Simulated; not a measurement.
# Fe8O8, PBE +U: a self-consistent calculation at fixed positions

Program: an electronic-structure code (development build), plane waves with its own PAW datasets. The cell is strained, with displaced atoms. It was generated, and needn't be a real material.

## Input

Lengths are in Å, energies in eV and positions fractional. Keys for the starting density, mixing and convergence are left out.

```yaml
crystal:
  lattice:
    - [6.221847, 0.018375, -0.059872]
    - [-3.033253, 5.302426, -0.025896]
    - [-3.092198, 1.732795, 4.947294]
  atoms:
    - { symbol: Fe, position: [0.988767, 0.01256, 0.976693], spin: 4.0 }
    - { symbol: Fe, position: [0.483921, 0.505057, 0.452884], spin: -4.0 }
    - { symbol: Fe, position: [0.523488, 0.995338, 0.993276], spin: 4.0 }
    - { symbol: Fe, position: [0.515779, 0.512337, 0.999466], spin: -4.0 }
    - { symbol: Fe, position: [0.46958, 0.950215, 0.505379], spin: 4.0 }
    - { symbol: Fe, position: [0.02684, 0.501019, 0.505301], spin: -4.0 }
    - { symbol: Fe, position: [0.958853, 0.013678, 0.47526], spin: 4.0 }
    - { symbol: Fe, position: [0.013669, 0.530614, 0.970387], spin: -4.0 }
    - { symbol: O, position: [0.751765, 0.242988, 0.208005] }
    - { symbol: O, position: [0.263986, 0.759335, 0.757171] }
    - { symbol: O, position: [0.299863, 0.280862, 0.77385] }
    - { symbol: O, position: [0.275807, 0.30065, 0.2229] }
    - { symbol: O, position: [0.223722, 0.684269, 0.24607] }
    - { symbol: O, position: [0.791565, 0.752328, 0.270968] }
    - { symbol: O, position: [0.750137, 0.776782, 0.688415] }
    - { symbol: O, position: [0.74677, 0.236828, 0.753704] }
kpoints:
  mp_grid: { grid: [4, 4, 4], shift: [0.5, 0.0, 0.5] }
magnetization:
  spin_polarized: true
scf:
  occupations: { method: gaussian, width: 0.012 }
hamiltonian:
  pseudopotentials: { kind: paw }
  xc: pbe
  hubbard:
    projectors: all-electron-ortho-atomic
    sites: [{ species: Fe, l: d, u_eff: 4.65 }]
basis:
  ecutwfc: 420
```

## Result

- Free energy: -40364.8391 eV per cell, -2522.8024 eV per atom (its zero depends on the PAW datasets)
- Energy extrapolated to zero smearing: -40364.8391 eV per cell
- Valence electrons: 176
- k-points at the start of the run: 32
- Spin: collinear
- Total spin moment of the cell: about 0.0 μB

Electrons near each atom are the smooth valence density's integral over a sphere (radii in Å: Fe 1.40, O 0.95). The spheres may overlap, only waves up to 11 Å⁻¹ are summed, and the values aren't ionic charges. The spin moments are the program's own, from other spheres that don't overlap.

| Atom | Electrons | Spin moment, μB |
|---|---|---|
| Fe 1 | 15.27 | 3.33 |
| Fe 2 | 15.92 | -3.19 |
| Fe 3 | 15.64 | 3.29 |
| Fe 4 | 15.59 | -3.27 |
| Fe 5 | 15.35 | 3.32 |
| Fe 6 | 15.42 | -3.34 |
| Fe 7 | 15.89 | 3.16 |
| Fe 8 | 15.80 | -3.19 |
| O 9 | 5.75 | 0.04 |
| O 10 | 5.76 | 0.02 |
| O 11 | 5.70 | -0.05 |
| O 12 | 5.75 | -0.06 |
| O 13 | 5.80 | -0.05 |
| O 14 | 5.73 | -0.01 |
| O 15 | 5.78 | 0.06 |
| O 16 | 5.71 | 0.05 |

Long-wave Fourier components of the smooth valence density, as its integral over the cell times exp(-iG·r), in electrons:

| h k l | d, Å | Re | Im |
|---|---|---|---|
| 1 0 0 | 5.052 | -1.03 | 0.64 |
| 0 1 0 | 5.025 | -3.47 | 6.37 |
| 1 -1 -1 | 5.015 | -2.80 | 1.03 |
| 0 0 1 | 4.935 | 1.31 | -0.22 |
| 1 0 -1 | 4.405 | -1.08 | 0.56 |
| 1 -1 0 | 4.322 | -0.63 | 14.5 |
| 0 1 1 | 4.283 | -0.38 | -0.13 |
| 2 -1 -1 | 3.110 | 0.24 | -10.4 |
| 1 1 0 | 3.100 | 2.32 | 10.6 |
| 0 1 -1 | 3.060 | -0.03 | -10.3 |
| 1 -2 -1 | 3.054 | 0.53 | -1.63 |
| 1 -1 -2 | 3.041 | -0.46 | -0.11 |
| 1 0 1 | 3.030 | -0.58 | 3.98 |
| 2 0 -1 | 2.669 | 0.78 | -12.9 |

A later search on this cell and these settings reached a state 6.0 meV per atom lower, so the state above isn't the ground state.
